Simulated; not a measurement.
# O24S6Hg6, r2SCAN: a self-consistent calculation at fixed positions

Program: an electronic-structure code (development build), plane waves with its own PAW datasets. The cell is a slab in vacuum. It was generated, and needn't be a real material.

## Input

Lengths are in Å, energies in eV and positions fractional. Keys for the starting density, mixing and convergence are left out.

```yaml
crystal:
  lattice:
    - [6.676243, 0.0, 0.0]
    - [0.01724, -4.848408, 0.0]
    - [0.0, 0.0, 30.14544261]
  atoms:
    - { symbol: O, position: [0.00345, 0.289277, 0.36168884] }
    - { symbol: O, position: [0.01311, 0.282916, 0.51988448] }
    - { symbol: O, position: [0.013106, 0.292865, 0.68104442] }
    - { symbol: O, position: [0.516992, 0.697647, 0.28196634] }
    - { symbol: O, position: [0.497458, 0.704215, 0.44007923] }
    - { symbol: O, position: [0.519655, 0.720255, 0.60047354] }
    - { symbol: S, position: [0.012391, 0.337903, 0.31335795] }
    - { symbol: S, position: [0.003614, 0.280811, 0.47521442] }
    - { symbol: S, position: [0.022816, 0.32081, 0.63566784] }
    - { symbol: S, position: [0.507585, 0.682955, 0.39334597] }
    - { symbol: S, position: [0.51322, 0.668332, 0.55509423] }
    - { symbol: S, position: [0.511084, 0.656184, 0.71208414] }
    - { symbol: O, position: [0.181385, 0.186179, 0.29197223] }
    - { symbol: O, position: [0.171885, 0.165917, 0.45335586] }
    - { symbol: O, position: [0.187219, 0.191058, 0.61064129] }
    - { symbol: O, position: [0.817725, 0.196485, 0.28954441] }
    - { symbol: O, position: [0.832499, 0.177122, 0.45394508] }
    - { symbol: O, position: [0.833724, 0.180965, 0.61151967] }
    - { symbol: O, position: [0.693805, 0.806043, 0.37430077] }
    - { symbol: O, position: [0.689957, 0.796694, 0.5309106] }
    - { symbol: O, position: [0.688406, 0.784581, 0.69610054] }
    - { symbol: O, position: [0.332273, 0.799646, 0.3753601] }
    - { symbol: O, position: [0.334957, 0.801435, 0.53294742] }
    - { symbol: O, position: [0.344445, 0.781329, 0.69280798] }
    - { symbol: Hg, position: [0.997838, 0.838161, 0.39448805] }
    - { symbol: Hg, position: [0.000138, 0.820143, 0.55682735] }
    - { symbol: Hg, position: [0.01769, 0.822184, 0.71803366] }
    - { symbol: Hg, position: [0.488438, 0.163889, 0.31503106] }
    - { symbol: Hg, position: [0.508381, 0.163554, 0.47740764] }
    - { symbol: Hg, position: [0.508264, 0.147427, 0.63378469] }
    - { symbol: O, position: [0.997565, 0.607459, 0.30803039] }
    - { symbol: O, position: [0.00218, 0.637018, 0.46533674] }
    - { symbol: O, position: [0.005681, 0.610035, 0.6238279] }
    - { symbol: O, position: [0.493316, 0.349795, 0.38858854] }
    - { symbol: O, position: [0.522713, 0.35125, 0.54823723] }
    - { symbol: O, position: [0.527063, 0.351155, 0.70732034] }
kpoints:
  mp_grid: { grid: [3, 4, 1], shift: [0.5, 0.5, 0.0] }
magnetization:
  spin_polarized: false
scf:
  occupations: { method: fermi_dirac }
  lower_state_search: "off"
hamiltonian:
  pseudopotentials: { kind: paw }
  xc: r2scan
efield:
  axis: 3
  dipole_correction: true
  amplitude: -0.002
basis:
  ecutwfc: 500
```

## Result

- Free energy: -102011.8623 eV per cell, -2833.6628 eV per atom (its zero depends on the PAW datasets)
- Energy extrapolated to zero smearing: -102011.5835 eV per cell
- Valence electrons: 300
- k-points at the start of the run: 6
- Spin: not polarised

Electrons near each atom are the smooth valence density's integral over a sphere (radii in Å: O 0.95, S 1.32, Hg 1.40). The spheres may overlap, only waves up to 11 Å⁻¹ are summed, and the values aren't ionic charges.

| Atom | Electrons |
|---|---|
| O 1 | 5.93 |
| O 2 | 6.14 |
| O 3 | 6.08 |
| O 4 | 5.19 |
| O 5 | 6.04 |
| O 6 | 6.09 |
| S 7 | 10.33 |
| S 8 | 10.67 |
| S 9 | 10.33 |
| S 10 | 10.17 |
| S 11 | 9.92 |
| S 12 | 9.52 |
| O 13 | 5.90 |
| O 14 | 6.04 |
| O 15 | 5.96 |
| O 16 | 5.65 |
| O 17 | 6.06 |
| O 18 | 5.79 |
| O 19 | 5.94 |
| O 20 | 5.90 |
| O 21 | 6.00 |
| O 22 | 6.06 |
| O 23 | 5.90 |
| O 24 | 6.05 |
| Hg 25 | 18.35 |
| Hg 26 | 18.31 |
| Hg 27 | 18.36 |
| Hg 28 | 18.28 |
| Hg 29 | 18.25 |
| Hg 30 | 18.35 |
| O 31 | 6.16 |
| O 32 | 5.62 |
| O 33 | 6.00 |
| O 34 | 5.73 |
| O 35 | 5.83 |
| O 36 | 5.87 |

Long-wave Fourier components of the smooth valence density, as its integral over the cell times exp(-iG·r), in electrons:

| h k l | d, Å | Re | Im |
|---|---|---|---|
| 0 0 1 | 30.145 | -199 | 6.00 |
| 0 0 2 | 15.073 | 12.9 | -0.98 |
| 0 0 3 | 10.049 | 64.5 | -4.88 |
| 0 0 4 | 7.536 | -11.3 | -0.67 |
| 1 0 0 | 6.676 | 0.37 | 1.16 |
| 1 0 1 | 6.518 | -0.01 | 5.82 |
| 1 0 -1 | 6.518 | 1.01 | -9.06 |
| 1 0 2 | 6.104 | 1.19 | 2.69 |
| 1 0 -2 | 6.104 | -1.37 | 2.06 |
| 0 0 5 | 6.029 | -38.1 | 8.11 |
| 1 0 3 | 5.561 | -4.07 | -12.8 |
| 1 0 -3 | 5.561 | -1.62 | 8.27 |
| 0 0 6 | 5.024 | 8.36 | -2.62 |
| 1 0 4 | 4.997 | 0.98 | 3.65 |

This state isn't known to be the ground state.
